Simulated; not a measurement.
# Se4Cl4Pb6, PBE: a self-consistent calculation at fixed positions

Program: an electronic-structure code (development build), plane waves with its own PAW datasets. The cell is a known structure type with other elements put in, then strained and with its atoms displaced. It was generated, and needn't be a real material.

## Input

Lengths are in Å, energies in eV and positions fractional. Keys for the starting density, mixing and convergence are left out.

```yaml
crystal:
  lattice:
    - [-4.486904, 4.647454, 4.638907]
    - [4.576529, -4.567086, 4.648164]
    - [4.499419, 4.579601, -4.55854]
  atoms:
    - { symbol: Se, position: [0.55703, 0.574715, 0.54926] }
    - { symbol: Se, position: [0.503835, 0.044876, 0.944964] }
    - { symbol: Se, position: [0.954226, 0.503229, 0.013287] }
    - { symbol: Se, position: [0.026479, 0.993118, 0.495753] }
    - { symbol: Cl, position: [0.980415, 0.013503, 0.01776] }
    - { symbol: Cl, position: [0.496613, 0.025552, 0.468037] }
    - { symbol: Cl, position: [0.463781, 0.444119, 0.966176] }
    - { symbol: Cl, position: [0.02357, 0.491654, 0.482487] }
    - { symbol: Pb, position: [0.2408, 0.556273, 0.323842] }
    - { symbol: Pb, position: [0.774575, 0.968688, 0.21503] }
    - { symbol: Pb, position: [0.305395, 0.277724, 0.553142] }
    - { symbol: Pb, position: [0.204606, 0.790211, 0.972524] }
    - { symbol: Pb, position: [0.557325, 0.310493, 0.246939] }
    - { symbol: Pb, position: [0.987201, 0.221709, 0.78764] }
kpoints:
  mp_grid: { grid: [3, 3, 3], shift: [0.0, 0.0, 0.0] }
magnetization:
  spin_polarized: false
scf:
  occupations: { method: fermi_dirac }
  lower_state_search: "off"
hamiltonian:
  pseudopotentials: { kind: paw }
  xc: pbe
basis:
  ecutwfc: 420
```

## Result

- Free energy: -97630.2218 eV per cell, -6973.5873 eV per atom (its zero depends on the PAW datasets)
- Energy extrapolated to zero smearing: -97630.1421 eV per cell
- Valence electrons: 176
- k-points at the start of the run: 14
- Spin: not polarised

Electrons near each atom are the smooth valence density's integral over a sphere (radii in Å: Se 1.40, Cl 1.28, Pb 1.40). The spheres may overlap, only waves up to 11 Å⁻¹ are summed, and the values aren't ionic charges.

| Atom | Electrons |
|---|---|
| Se 1 | 15.22 |
| Se 2 | 15.19 |
| Se 3 | 15.23 |
| Se 4 | 15.47 |
| Cl 5 | 6.22 |
| Cl 6 | 6.14 |
| Cl 7 | 6.21 |
| Cl 8 | 6.24 |
| Pb 9 | 12.21 |
| Pb 10 | 12.12 |
| Pb 11 | 12.20 |
| Pb 12 | 11.95 |
| Pb 13 | 12.17 |
| Pb 14 | 12.10 |

Long-wave Fourier components of the smooth valence density, as its integral over the cell times exp(-iG·r), in electrons:

| h k l | d, Å | Re | Im |
|---|---|---|---|
| 1 0 0 | 6.602 | 2.58 | -11.9 |
| 0 1 0 | 6.554 | 0.39 | -16.8 |
| 0 1 -1 | 6.489 | 2.09 | 2.16 |
| 0 0 1 | 6.478 | 0.51 | -10.0 |
| 1 -1 0 | 6.462 | 2.96 | 4.78 |
| 1 0 -1 | 6.427 | 0.24 | 2.57 |
| 1 1 -1 | 4.642 | -44.9 | 11.0 |
| 1 -1 1 | 4.613 | -46.5 | -3.65 |
| 1 -1 -1 | 4.537 | -45.5 | -14.2 |
| 1 1 0 | 3.821 | 8.20 | 14.2 |
| 1 0 1 | 3.797 | 13.2 | 12.7 |
| 0 2 -1 | 3.773 | -11.2 | 25.9 |
| 2 0 -1 | 3.767 | 8.60 | -6.55 |
| 0 1 1 | 3.767 | 13.2 | 7.27 |

This state isn't known to be the ground state.
